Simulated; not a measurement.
# Lu2Al2B8, a composed functional: a self-consistent calculation at fixed positions

Program: an electronic-structure code (development build), plane waves with its own PAW datasets. The cell is a known structure type with other elements put in, at an estimated volume. It was generated, and needn't be a real material.

## Input

Lengths are in Å, energies in eV and positions fractional. Keys for the starting density, mixing and convergence are left out.

```yaml
crystal:
  lattice:
    - [-3.471507, 3.471507, 3.101809]
    - [3.471507, -3.471507, 3.101809]
    - [3.471507, 3.471507, -3.101809]
  atoms:
    - { symbol: Lu, position: [0.875, 0.125, 0.75] }
    - { symbol: Lu, position: [0.125, 0.875, 0.25] }
    - { symbol: Al, position: [0.625, 0.375, 0.25] }
    - { symbol: Al, position: [0.375, 0.625, 0.75] }
    - { symbol: B, position: [0.6467, 0.2088, 0.4379] }
    - { symbol: B, position: [0.2088, 0.2709, 0.5621] }
    - { symbol: B, position: [0.2709, 0.2088, 0.0621] }
    - { symbol: B, position: [0.2088, 0.6467, 0.9379] }
    - { symbol: B, position: [0.3533, 0.7912, 0.5621] }
    - { symbol: B, position: [0.7912, 0.3533, 0.0621] }
    - { symbol: B, position: [0.7291, 0.7912, 0.9379] }
    - { symbol: B, position: [0.7912, 0.7291, 0.4379] }
kpoints:
  mp_grid: { grid: [4, 4, 4], shift: [0.0, 0.0, 0.0] }
magnetization:
  spin_polarized: false
scf:
  occupations: { method: fermi_dirac, width: 0.0619 }
  lower_state_search: "off"
hamiltonian:
  pseudopotentials: { kind: paw }
  xc: { exchange: r2scan, correlation: pbe }
basis:
  ecutwfc: 500
```

## Result

- Free energy: -31778.6240 eV per cell, -2648.2187 eV per atom (its zero depends on the PAW datasets)
- Energy extrapolated to zero smearing: -31778.5910 eV per cell
- Valence electrons: 80
- k-points at the start of the run: 13
- Spin: not polarised

Electrons near each atom are the smooth valence density's integral over a sphere (radii in Å: Lu 1.40, Al 1.40, B 1.15). The spheres may overlap, only waves up to 11 Å⁻¹ are summed, and the values aren't ionic charges.

| Atom | Electrons |
|---|---|
| Lu 1 | 23.63 |
| Lu 2 | 23.63 |
| Al 3 | 4.56 |
| Al 4 | 4.56 |
| B 5 | 2.77 |
| B 6 | 2.77 |
| B 7 | 2.77 |
| B 8 | 2.77 |
| B 9 | 2.77 |
| B 10 | 2.77 |
| B 11 | 2.77 |
| B 12 | 2.77 |

Long-wave Fourier components of the smooth valence density, as its integral over the cell times exp(-iG·r), in electrons:

| h k l | d, Å | Re | Im |
|---|---|---|---|
| 0 1 0 | 4.626 | 26.3 | 0.00 |
| 0 1 -1 | 4.626 | -26.3 | 0.00 |
| 1 0 0 | 4.626 | 26.3 | 0.00 |
| 1 0 -1 | 4.626 | 26.3 | 0.00 |
| 1 -1 -1 | 3.471 | 41.2 | 0.00 |
| 1 -1 1 | 3.471 | -41.2 | 0.00 |
| 1 -2 0 | 2.777 | -20.0 | 0.00 |
| 2 -1 -1 | 2.777 | 20.0 | 0.00 |
| 0 1 1 | 2.777 | 20.0 | 0.00 |
| 0 1 -2 | 2.777 | -20.0 | 0.00 |
| 1 0 1 | 2.777 | -20.0 | 0.00 |
| 1 0 -2 | 2.777 | -20.0 | 0.00 |
| 1 -2 1 | 2.777 | -20.0 | 0.00 |
| 2 -1 0 | 2.777 | -20.0 | 0.00 |

This state isn't known to be the ground state.
